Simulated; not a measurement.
# Ta2O5, PBE: a self-consistent calculation at fixed positions

Program: an electronic-structure code (development build), plane waves with its own PAW datasets. The cell is strained, with displaced atoms. It was generated, and needn't be a real material.

## Input

Lengths are in Å, energies in eV and positions fractional. Keys for the starting density, mixing and convergence are left out.

```yaml
crystal:
  lattice:
    - [2.66583574, 2.36175977, 0.00370786]
    - [2.58341331, -2.27010951, 0.0274962]
    - [1.80342757, 0.06021644, -5.61390577]
  atoms:
    - { symbol: Ta, position: [0.20758462, 0.21464798, 0.71753742] }
    - { symbol: Ta, position: [0.78953221, 0.79091708, 0.2628134] }
    - { symbol: O, position: [0.32324471, 0.03046114, 0.07733408] }
    - { symbol: O, position: [0.95804612, 0.67586487, 0.93573578] }
    - { symbol: O, position: [0.74533933, 0.41768224, 0.67860098] }
    - { symbol: O, position: [0.5947763, 0.23889309, 0.30412011] }
    - { symbol: O, position: [0.1978853, 0.76630181, 0.49330772] }
kpoints:
  mp_grid: { grid: [5, 5, 3], shift: [0.5, 0.5, 0.0] }
magnetization:
  spin_polarized: false
scf:
  occupations: { method: fermi_dirac }
  lower_state_search: "off"
hamiltonian:
  pseudopotentials: { kind: paw }
  xc: pbe
basis:
  ecutwfc: 420
```

## Result

- Free energy: -22702.5653 eV per cell, -3243.2236 eV per atom (its zero depends on the PAW datasets)
- Energy extrapolated to zero smearing: -22702.5618 eV per cell
- Valence electrons: 56
- k-points at the start of the run: 38
- Spin: not polarised

Electrons near each atom are the smooth valence density's integral over a sphere (radii in Å: Ta 1.40, O 0.95). The spheres may overlap, only waves up to 11 Å⁻¹ are summed, and the values aren't ionic charges.

| Atom | Electrons |
|---|---|
| Ta 1 | 11.81 |
| Ta 2 | 12.37 |
| O 3 | 5.73 |
| O 4 | 5.77 |
| O 5 | 5.94 |
| O 6 | 6.08 |
| O 7 | 5.84 |

Long-wave Fourier components of the smooth valence density, as its integral over the cell times exp(-iG·r), in electrons:

| h k l | d, Å | Re | Im |
|---|---|---|---|
| 0 0 1 | 5.624 | -2.53 | -1.09 |
| 1 0 0 | 3.451 | 3.71 | -0.07 |
| 0 1 0 | 3.348 | 2.64 | 0.99 |
| 1 0 1 | 3.271 | 10.6 | 6.09 |
| 0 1 1 | 3.157 | 11.7 | -5.40 |
| 0 0 2 | 2.812 | -7.65 | -2.14 |
| 1 0 -1 | 2.695 | -5.45 | -6.02 |
| 0 1 -1 | 2.660 | -4.48 | 8.01 |
| 1 1 1 | 2.594 | -0.10 | -0.38 |
| 1 1 0 | 2.503 | -6.02 | 0.85 |
| 1 0 2 | 2.453 | -1.45 | -7.64 |
| 0 1 2 | 2.393 | -4.20 | 7.95 |
| 1 -1 0 | 2.315 | 0.12 | -14.5 |
| 1 1 2 | 2.231 | -4.40 | 1.23 |

This state isn't known to be the ground state.
